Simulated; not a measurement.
# Ir3Sm6Si4, PBE: a self-consistent calculation at fixed positions

Program: an electronic-structure code (development build), plane waves with its own PAW datasets. The cell is a crystal's, with a point defect. It was generated, and needn't be a real material.

## Input

Lengths are in Å, energies in eV and positions fractional. Keys for the starting density, mixing and convergence are left out.

```yaml
crystal:
  lattice:
    - [3.94882, -0.111928, 0.018189]
    - [2.119114, -5.113282, 0.168261]
    - [-0.058938, 0.398932, -13.171528]
  atoms:
    - { symbol: Ir, position: [0.803866, 0.376654, 0.748078] }
    - { symbol: Ir, position: [0.178376, 0.633995, 0.251694] }
    - { symbol: Sm, position: [0.531074, 0.958677, 0.751759] }
    - { symbol: Sm, position: [0.502312, 0.029226, 0.250848] }
    - { symbol: Si, position: [0.953032, 0.123984, 0.908074] }
    - { symbol: Si, position: [0.062177, 0.880626, 0.409106] }
    - { symbol: Si, position: [0.050186, 0.883035, 0.086905] }
    - { symbol: Si, position: [0.94191, 0.125421, 0.587152] }
    - { symbol: Ir, position: [0.499738, 0.002411, 0.498062] }
    - { symbol: Sm, position: [0.215397, 0.553081, 0.899668] }
    - { symbol: Sm, position: [0.771621, 0.453167, 0.398864] }
    - { symbol: Sm, position: [0.781732, 0.453242, 0.106] }
    - { symbol: Sm, position: [0.242536, 0.549106, 0.606799] }
kpoints:
  mp_grid: { grid: [5, 4, 2], shift: [0.0, 0.5, 0.5] }
magnetization:
  spin_polarized: false
scf:
  occupations: { method: fermi_dirac }
  lower_state_search: "off"
hamiltonian:
  pseudopotentials: { kind: paw }
  xc: pbe
basis:
  ecutwfc: 420
```

## Result

- Free energy: -87798.2232 eV per cell, -6753.7095 eV per atom (its zero depends on the PAW datasets)
- Energy extrapolated to zero smearing: -87796.2211 eV per cell
- Valence electrons: 163
- k-points at the start of the run: 20
- Spin: not polarised

Electrons near each atom are the smooth valence density's integral over a sphere (radii in Å: Ir 1.40, Sm 1.40, Si 1.40). The spheres may overlap, only waves up to 11 Å⁻¹ are summed, and the values aren't ionic charges.

| Atom | Electrons |
|---|---|
| Ir 1 | 16.23 |
| Ir 2 | 16.26 |
| Sm 3 | 13.89 |
| Sm 4 | 13.93 |
| Si 5 | 3.43 |
| Si 6 | 4.10 |
| Si 7 | 3.41 |
| Si 8 | 4.04 |
| Ir 9 | 16.35 |
| Sm 10 | 13.88 |
| Sm 11 | 13.89 |
| Sm 12 | 13.89 |
| Sm 13 | 13.91 |

Long-wave Fourier components of the smooth valence density, as its integral over the cell times exp(-iG·r), in electrons:

| h k l | d, Å | Re | Im |
|---|---|---|---|
| 0 0 1 | 13.152 | -16.7 | -0.18 |
| 0 0 2 | 6.576 | -22.5 | 0.41 |
| 0 1 0 | 5.044 | -20.9 | 1.86 |
| 0 1 -1 | 4.809 | -22.5 | 1.70 |
| 0 1 1 | 4.616 | -3.99 | -0.28 |
| 0 0 3 | 4.384 | -12.1 | -0.49 |
| 0 1 -2 | 4.126 | 0.46 | -2.77 |
| 0 1 2 | 3.889 | -0.81 | -0.21 |
| 1 1 0 | 3.746 | -9.90 | 1.31 |
| 1 1 -1 | 3.630 | 8.62 | -0.76 |
| 1 0 0 | 3.605 | -10.5 | 2.50 |
| 1 1 1 | 3.575 | 11.0 | 1.66 |
| 1 0 1 | 3.491 | 13.0 | -1.64 |
| 1 0 -1 | 3.462 | 13.3 | 0.97 |

This state isn't known to be the ground state.
